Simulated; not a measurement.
# CuS2Au, a composed functional: a self-consistent calculation at fixed positions

Program: an electronic-structure code (development build), plane waves with its own PAW datasets. The cell is a known structure type with other elements put in, at an estimated volume. It was generated, and needn't be a real material.

## Input

Lengths are in Å, energies in eV and positions fractional. Keys for the starting density, mixing and convergence are left out.

```yaml
crystal:
  lattice:
    - [3.49787385, 0.0, 0.0]
    - [-1.74893642, 3.02925226, 0.0]
    - [-1.74893642, 1.00975042, 6.84699788]
  atoms:
    - { symbol: Cu, position: [0.0, 0.0, 0.0], spin: 1.0 }
    - { symbol: S, position: [0.73, 0.27, 0.19] }
    - { symbol: S, position: [0.274, 0.726, 0.822] }
    - { symbol: Au, position: [0.155, 0.845, 0.465] }
kpoints:
  mp_grid: { grid: [6, 6, 3], shift: [0, 0, 0] }
magnetization:
  spin_polarized: true
scf:
  occupations: { method: gaussian, width: 0.0368 }
hamiltonian:
  pseudopotentials: { kind: paw }
  xc:
    exchange: pbe
    correlation: pbe
    exx: { coeff: 0.195, omega: 0.284 }
basis:
  ecutwfc: 420
```

## Result

- Free energy: -21579.8549 eV per cell, -5394.9637 eV per atom (its zero depends on the PAW datasets)
- Energy extrapolated to zero smearing: -21579.8544 eV per cell
- Valence electrons: 50
- k-points at the start of the run: 34
- Spin: collinear
- Total spin moment of the cell: about -0.3 μB

Electrons near each atom are the smooth valence density's integral over a sphere (radii in Å: Cu 1.40, S 1.32, Au 1.40). The spheres may overlap, only waves up to 11 Å⁻¹ are summed, and the values aren't ionic charges. The spin moments are the program's own, from other spheres that don't overlap.

| Atom | Electrons | Spin moment, μB |
|---|---|---|
| Cu 1 | 18.84 | -0.10 |
| S 2 | 5.26 | -0.06 |
| S 3 | 5.30 | -0.06 |
| Au 4 | 17.72 | -0.03 |

Long-wave Fourier components of the smooth valence density, as its integral over the cell times exp(-iG·r), in electrons:

| h k l | d, Å | Re | Im |
|---|---|---|---|
| 0 0 1 | 6.847 | 5.23 | -3.86 |
| 0 0 2 | 3.424 | 22.9 | 5.85 |
| 1 -1 -1 | 2.997 | 20.4 | 9.65 |
| 0 1 0 | 2.997 | 20.4 | 9.64 |
| 1 0 0 | 2.997 | 20.4 | -9.64 |
| 0 1 1 | 2.905 | 5.49 | -10.4 |
| 1 0 -1 | 2.905 | 5.49 | 10.4 |
| 1 -1 0 | 2.905 | 5.49 | -10.4 |
| 1 -1 -2 | 2.609 | 9.38 | -6.84 |
| 0 1 -1 | 2.609 | 9.38 | -6.84 |
| 1 0 1 | 2.609 | 9.38 | 6.84 |
| 0 1 2 | 2.438 | 12.4 | 9.47 |
| 1 0 -2 | 2.438 | 12.4 | -9.47 |
| 1 -1 1 | 2.438 | 12.4 | 9.47 |

This state isn't known to be the ground state.
